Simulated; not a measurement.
# Pd2Cd2, HSE06: a self-consistent calculation at fixed positions

Program: an electronic-structure code (development build), plane waves with its own PAW datasets. The cell is a known structure type with other elements put in, then strained and with its atoms displaced. It was generated, and needn't be a real material.

## Input

Lengths are in Å, energies in eV and positions fractional. Keys for the starting density, mixing and convergence are left out.

```yaml
crystal:
  lattice:
    - [4.314695, -0.03191, 0.008056]
    - [-0.03191, 4.219408, -0.066591]
    - [0.005994, -0.049549, 3.211425]
  atoms:
    - { symbol: Pd, position: [0.018449, 0.504034, 0.506863], spin: 1.0 }
    - { symbol: Pd, position: [0.450189, 0.010297, 0.468349], spin: 1.0 }
    - { symbol: Cd, position: [0.024886, 0.043122, 0.102924] }
    - { symbol: Cd, position: [0.486634, 0.510021, 0.905635] }
kpoints:
  mp_grid: { grid: [3, 3, 3], shift: [0, 0, 0] }
magnetization:
  spin_polarized: true
scf:
  occupations: { method: methfessel_paxton, width: 0.0128 }
hamiltonian:
  pseudopotentials: { kind: paw }
  xc: hse06
basis:
  ecutwfc: 420
```

## Result

The hybrid ran on the mesh above. Its free energy and density were then corrected to a 4×4×6 mesh, by adding the change that a PBE run showed between the two meshes.

- Free energy: -30465.6568 eV per cell, -7616.4142 eV per atom (its zero depends on the PAW datasets)
- Valence electrons: 76
- k-points at the start of the run: 14
- Spin: collinear
- Total spin moment of the cell: about 0.0 μB

Electrons near each atom are the smooth valence density's integral over a sphere (radii in Å: Pd 1.40, Cd 1.40). The spheres may overlap, only waves up to 11 Å⁻¹ are summed, and the values aren't ionic charges. The spin moments are the program's own, from other spheres that don't overlap.

| Atom | Electrons | Spin moment, μB |
|---|---|---|
| Pd 1 | 17.78 | -0.01 |
| Pd 2 | 17.86 | -0.01 |
| Cd 3 | 19.49 | 0.00 |
| Cd 4 | 19.22 | -0.01 |

Long-wave Fourier components of the smooth valence density, as its integral over the cell times exp(-iG·r), in electrons:

| h k l | d, Å | Re | Im |
|---|---|---|---|
| 1 0 0 | 4.314 | 0.47 | -10.0 |
| 0 1 0 | 4.218 | -0.58 | -3.87 |
| 0 0 1 | 3.210 | -1.54 | -2.53 |
| 1 -1 0 | 3.039 | 4.14 | 0.25 |
| 1 1 0 | 2.994 | 2.74 | -6.54 |
| 0 1 -1 | 2.594 | 2.01 | 14.7 |
| 1 0 1 | 2.580 | -2.21 | -9.53 |
| 1 0 -1 | 2.571 | 0.07 | 13.4 |
| 0 1 1 | 2.517 | -2.93 | -17.3 |
| 1 -1 1 | 2.235 | 32.6 | 5.32 |
| 1 1 -1 | 2.211 | 35.9 | -3.77 |
| 1 -1 -1 | 2.180 | 33.2 | 3.73 |
| 1 1 1 | 2.168 | 28.8 | -0.98 |
| 2 0 0 | 2.157 | 34.3 | 1.53 |

This state isn't known to be the ground state.
